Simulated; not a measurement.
# Er2Ni2Mg3, PBE: a self-consistent calculation at fixed positions

Program: an electronic-structure code (development build), plane waves with its own PAW datasets. The cell is a known structure type with other elements put in, at an estimated volume. It was generated, and needn't be a real material.

## Input

Lengths are in Å, energies in eV and positions fractional. Keys for the starting density, mixing and convergence are left out.

```yaml
crystal:
  lattice:
    - [3.885082, 0.0, 0.0]
    - [1.942541, -10.351788, 0.0]
    - [0.0, 0.0, -3.572131]
  atoms:
    - { symbol: Er, position: [0.17641, 0.64718, 0.0] }
    - { symbol: Er, position: [0.82359, 0.35282, 0.0] }
    - { symbol: Ni, position: [0.28698, 0.42604, 0.5] }
    - { symbol: Ni, position: [0.71302, 0.57396, 0.5] }
    - { symbol: Mg, position: [0.4198, 0.1604, 0.5] }
    - { symbol: Mg, position: [0.5802, 0.8396, 0.5] }
    - { symbol: Mg, position: [0.0, 0.0, 0.0] }
kpoints:
  mp_grid: { grid: [5, 2, 5], shift: [0.0, 0.5, 0.5] }
magnetization:
  spin_polarized: false
scf:
  occupations: { method: fermi_dirac, width: 0.0141 }
  lower_state_search: "off"
hamiltonian:
  pseudopotentials: { kind: paw }
  xc: pbe
basis:
  ecutwfc: 420
```

## Result

- Free energy: -41623.5955 eV per cell, -5946.2279 eV per atom (its zero depends on the PAW datasets)
- Energy extrapolated to zero smearing: -41623.5640 eV per cell
- Valence electrons: 110
- k-points at the start of the run: 15
- Spin: not polarised

Electrons near each atom are the smooth valence density's integral over a sphere (radii in Å: Er 1.40, Ni 1.38, Mg 1.40). The spheres may overlap, only waves up to 11 Å⁻¹ are summed, and the values aren't ionic charges.

| Atom | Electrons |
|---|---|
| Er 1 | 20.12 |
| Er 2 | 20.12 |
| Ni 3 | 17.75 |
| Ni 4 | 17.75 |
| Mg 5 | 8.94 |
| Mg 6 | 8.94 |
| Mg 7 | 8.86 |

Long-wave Fourier components of the smooth valence density, as its integral over the cell times exp(-iG·r), in electrons:

| h k l | d, Å | Re | Im |
|---|---|---|---|
| 0 1 0 | 10.352 | -36.9 | 0.00 |
| 0 2 0 | 5.176 | 10.4 | 0.00 |
| 1 0 0 | 3.818 | 2.01 | 0.00 |
| 1 1 0 | 3.818 | 2.00 | 0.00 |
| 0 0 1 | 3.572 | -4.90 | 0.00 |
| 0 3 0 | 3.451 | 17.0 | 0.00 |
| 1 2 0 | 3.385 | -5.63 | 0.00 |
| 1 -1 0 | 3.385 | -5.62 | 0.00 |
| 0 1 1 | 3.377 | 6.42 | 0.00 |
| 0 1 -1 | 3.377 | 6.42 | 0.00 |
| 0 2 1 | 2.940 | -10.9 | 0.00 |
| 0 2 -1 | 2.940 | -10.9 | 0.00 |
| 1 3 0 | 2.833 | 14.5 | 0.00 |
| 1 -2 0 | 2.833 | 14.5 | 0.00 |

This state isn't known to be the ground state.
